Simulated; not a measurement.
# CeSi2Cr2P, PBE +U: a self-consistent calculation at fixed positions

Program: an electronic-structure code (development build), plane waves with its own PAW datasets. The cell is a known structure type with other elements put in, then strained and with its atoms displaced. It was generated, and needn't be a real material.

## Input

Lengths are in Å, energies in eV and positions fractional. Keys for the starting density, mixing and convergence are left out.

```yaml
crystal:
  lattice:
    - [4.18652, 0.087783, -0.062885]
    - [0.087783, 4.068449, 0.063954]
    - [-0.082829, 0.084236, 5.500167]
  atoms:
    - { symbol: Ce, position: [0.998283, 0.967321, 0.011795], spin: 1.0 }
    - { symbol: Si, position: [0.506571, 0.474829, 0.25163], spin: 0.0 }
    - { symbol: Si, position: [0.513601, 0.486346, 0.774872], spin: 0.0 }
    - { symbol: Cr, position: [0.989317, 0.473019, 0.503781], spin: 3.0 }
    - { symbol: Cr, position: [0.499255, 0.012968, 0.493974], spin: 3.0 }
    - { symbol: P, position: [0.011201, 0.007532, 0.50075], spin: 0.0 }
kpoints:
  mp_grid: { grid: [4, 5, 4], shift: [0.0, 0.0, 0.0] }
magnetization:
  spin_polarized: true
scf:
  occupations: { method: gaussian, width: 0.0323 }
hamiltonian:
  pseudopotentials: { kind: paw }
  xc: pbe
  hubbard:
    projectors: all-electron-ortho-atomic
    sites:
      - { species: Ce, l: f, u: 3.77, j: 0.71 }
      - { species: Cr, l: d, u: 6.74, j: 0.43 }
basis:
  ecutwfc: 420
```

## Result

- Free energy: -15348.4247 eV per cell, -2558.0708 eV per atom (its zero depends on the PAW datasets)
- Energy extrapolated to zero smearing: -15348.4243 eV per cell
- Valence electrons: 53
- k-points at the start of the run: 42
- Spin: collinear
- Total spin moment of the cell: about 7.0 μB

Electrons near each atom are the smooth valence density's integral over a sphere (radii in Å: Ce 1.40, Si 1.40, Cr 1.40, P 1.39). The spheres may overlap, only waves up to 11 Å⁻¹ are summed, and the values aren't ionic charges. The spin moments are the program's own, from other spheres that don't overlap.

| Atom | Electrons | Spin moment, μB |
|---|---|---|
| Ce 1 | 9.44 | 0.86 |
| Si 2 | 3.63 | -0.17 |
| Si 3 | 3.46 | -0.20 |
| Cr 4 | 14.37 | 2.57 |
| Cr 5 | 14.27 | 2.78 |
| P 6 | 6.25 | -0.15 |

Long-wave Fourier components of the smooth valence density, as its integral over the cell times exp(-iG·r), in electrons:

| h k l | d, Å | Re | Im |
|---|---|---|---|
| 0 0 1 | 5.496 | -19.1 | -0.85 |
| 1 0 0 | 4.182 | 5.88 | 0.84 |
| 0 1 0 | 4.064 | 5.80 | -2.04 |
| 1 0 -1 | 3.379 | 3.05 | -0.65 |
| 0 1 1 | 3.319 | 2.67 | 2.76 |
| 1 0 1 | 3.279 | 2.77 | -0.13 |
| 0 1 -1 | 3.219 | 2.58 | 4.62 |
| 1 1 0 | 2.980 | -10.2 | -0.64 |
| 1 -1 0 | 2.854 | -10.7 | -1.06 |
| 0 0 2 | 2.748 | 21.4 | -0.01 |
| 1 1 1 | 2.621 | 19.4 | 2.15 |
| 1 1 -1 | 2.618 | 18.9 | 2.42 |
| 1 -1 -1 | 2.579 | 19.1 | -0.62 |
| 1 -1 1 | 2.489 | 18.2 | -0.82 |

This state isn't known to be the ground state. An open f shell has many self-consistent states, and a run often ends in a higher one.
